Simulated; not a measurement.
# S2Rh3Ce, r2SCAN: a self-consistent calculation at fixed positions

Program: an electronic-structure code (development build), plane waves with its own PAW datasets. The cell is a known structure type with other elements put in, at an estimated volume. It was generated, and needn't be a real material.

## Input

Lengths are in Å, energies in eV and positions fractional. Keys for the starting density, mixing and convergence are left out.

```yaml
crystal:
  lattice:
    - [3.03965129, 5.26482722, 0.0]
    - [-3.03965129, 5.26482722, 0.0]
    - [0.0, 0.0, 3.41055621]
  atoms:
    - { symbol: S, position: [0.3333, 0.3334, 0.0], spin: 0.0 }
    - { symbol: S, position: [0.6666, 0.6667, 0.0], spin: 0.0 }
    - { symbol: Rh, position: [0.5, 0.5, 0.5], spin: 1.0 }
    - { symbol: Rh, position: [0.5, 0.0, 0.5], spin: -1.0 }
    - { symbol: Rh, position: [0.0, 0.5, 0.5], spin: 1.0 }
    - { symbol: Ce, position: [0.0, 0.0, 0.0], spin: -1.0 }
kpoints:
  mp_grid: { grid: [4, 4, 5], shift: [0.0, 0.0, 0.0] }
magnetization:
  spin_polarized: true
scf:
  occupations: { method: gaussian, width: 0.1957 }
hamiltonian:
  pseudopotentials: { kind: paw }
  xc: r2scan
basis:
  ecutwfc: 500
```

## Result

- Free energy: -27650.6337 eV per cell, -4608.4389 eV per atom (its zero depends on the PAW datasets)
- Energy extrapolated to zero smearing: -27650.5697 eV per cell
- Valence electrons: 75
- k-points at the start of the run: 42 (the crystal's symmetry wasn't imposed)
- Spin: collinear
- Total spin moment of the cell: about -1.6 μB

Electrons near each atom are the smooth valence density's integral over a sphere (radii in Å: S 1.32, Rh 1.40, Ce 1.40). The spheres may overlap, only waves up to 11 Å⁻¹ are summed, and the values aren't ionic charges. The spin moments are the program's own, from other spheres that don't overlap.

| Atom | Electrons | Spin moment, μB |
|---|---|---|
| S 1 | 5.62 | -0.01 |
| S 2 | 5.62 | -0.01 |
| Rh 3 | 16.32 | -0.07 |
| Rh 4 | 16.32 | -0.07 |
| Rh 5 | 16.32 | -0.07 |
| Ce 6 | 9.25 | -1.26 |

Long-wave Fourier components of the smooth valence density, as its integral over the cell times exp(-iG·r), in electrons:

| h k l | d, Å | Re | Im |
|---|---|---|---|
| 0 1 0 | 5.265 | -10.6 | 0.00 |
| 1 0 0 | 5.265 | -10.6 | 0.00 |
| 1 1 0 | 5.265 | -10.6 | 0.00 |
| 0 0 1 | 3.411 | -23.9 | 0.00 |
| 1 -1 0 | 3.040 | -1.09 | 0.00 |
| 1 2 0 | 3.040 | -1.09 | 0.00 |
| 2 1 0 | 3.040 | -1.09 | 0.00 |
| 0 1 1 | 2.862 | 12.1 | 0.00 |
| 0 1 -1 | 2.862 | 12.1 | 0.00 |
| 1 0 1 | 2.862 | 12.1 | 0.00 |
| 1 0 -1 | 2.862 | 12.1 | 0.00 |
| 1 1 1 | 2.862 | 12.1 | 0.00 |
| 1 1 -1 | 2.862 | 12.1 | 0.00 |
| 0 2 0 | 2.632 | 30.1 | 0.00 |

This state isn't known to be the ground state. An open f shell has many self-consistent states, and a run often ends in a higher one.
